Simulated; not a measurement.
# Pa, a composed functional: a self-consistent calculation at fixed positions

Program: an electronic-structure code (development build), plane waves with its own PAW datasets. The cell is a known structure type with other elements put in, at an estimated volume. It was generated, and needn't be a real material.

## Input

Lengths are in Å, energies in eV and positions fractional. Keys for the starting density, mixing and convergence are left out.

```yaml
crystal:
  lattice:
    - [0.0, 2.327277, 2.327277]
    - [2.327277, 0.0, 2.327277]
    - [2.327277, 2.327277, 0.0]
  atoms:
    - { symbol: Pa, position: [0.0, 0.0, 0.0] }
kpoints:
  mp_grid: { grid: [7, 7, 7], shift: [0.0, 0.0, 0.0] }
magnetization:
  spin_polarized: false
scf:
  occupations: { method: fermi_dirac, width: 0.0332 }
  lower_state_search: "off"
hamiltonian:
  pseudopotentials: { kind: paw }
  xc:
    exchange: { pbe: { weight: 1.0, kappa: 0.675, mu: 0.2384 } }
    correlation: pbesol
basis:
  ecutwfc: 420
```

## Result

- Free energy: -13695.6500 eV per cell, -13695.6500 eV per atom (its zero depends on the PAW datasets)
- Energy extrapolated to zero smearing: -13695.6427 eV per cell
- Valence electrons: 13
- k-points at the start of the run: 20
- Spin: not polarised

Electrons near each atom are the smooth valence density's integral over a sphere (radii in Å: Pa 1.40). The spheres may overlap, only waves up to 11 Å⁻¹ are summed, and the values aren't ionic charges.

| Atom | Electrons |
|---|---|
| Pa 1 | 10.00 |

Long-wave Fourier components of the smooth valence density, as its integral over the cell times exp(-iG·r), in electrons:

| h k l | d, Å | Re | Im |
|---|---|---|---|
| 0 0 1 | 2.687 | 3.74 | 0.00 |
| 0 1 0 | 2.687 | 3.74 | 0.00 |
| 1 0 0 | 2.687 | 3.74 | 0.00 |
| 1 1 1 | 2.687 | 3.74 | 0.00 |
| 0 1 1 | 2.327 | 2.60 | 0.00 |
| 1 0 1 | 2.327 | 2.60 | 0.00 |
| 1 1 0 | 2.327 | 2.60 | 0.00 |
| 0 1 -1 | 1.646 | 0.65 | 0.00 |
| 1 0 -1 | 1.646 | 0.65 | 0.00 |
| 1 1 2 | 1.646 | 0.65 | 0.00 |
| 1 2 1 | 1.646 | 0.65 | 0.00 |
| 1 -1 0 | 1.646 | 0.65 | 0.00 |
| 2 1 1 | 1.646 | 0.65 | 0.00 |
| 1 1 -1 | 1.403 | 0.02 | 0.00 |

This state isn't known to be the ground state.
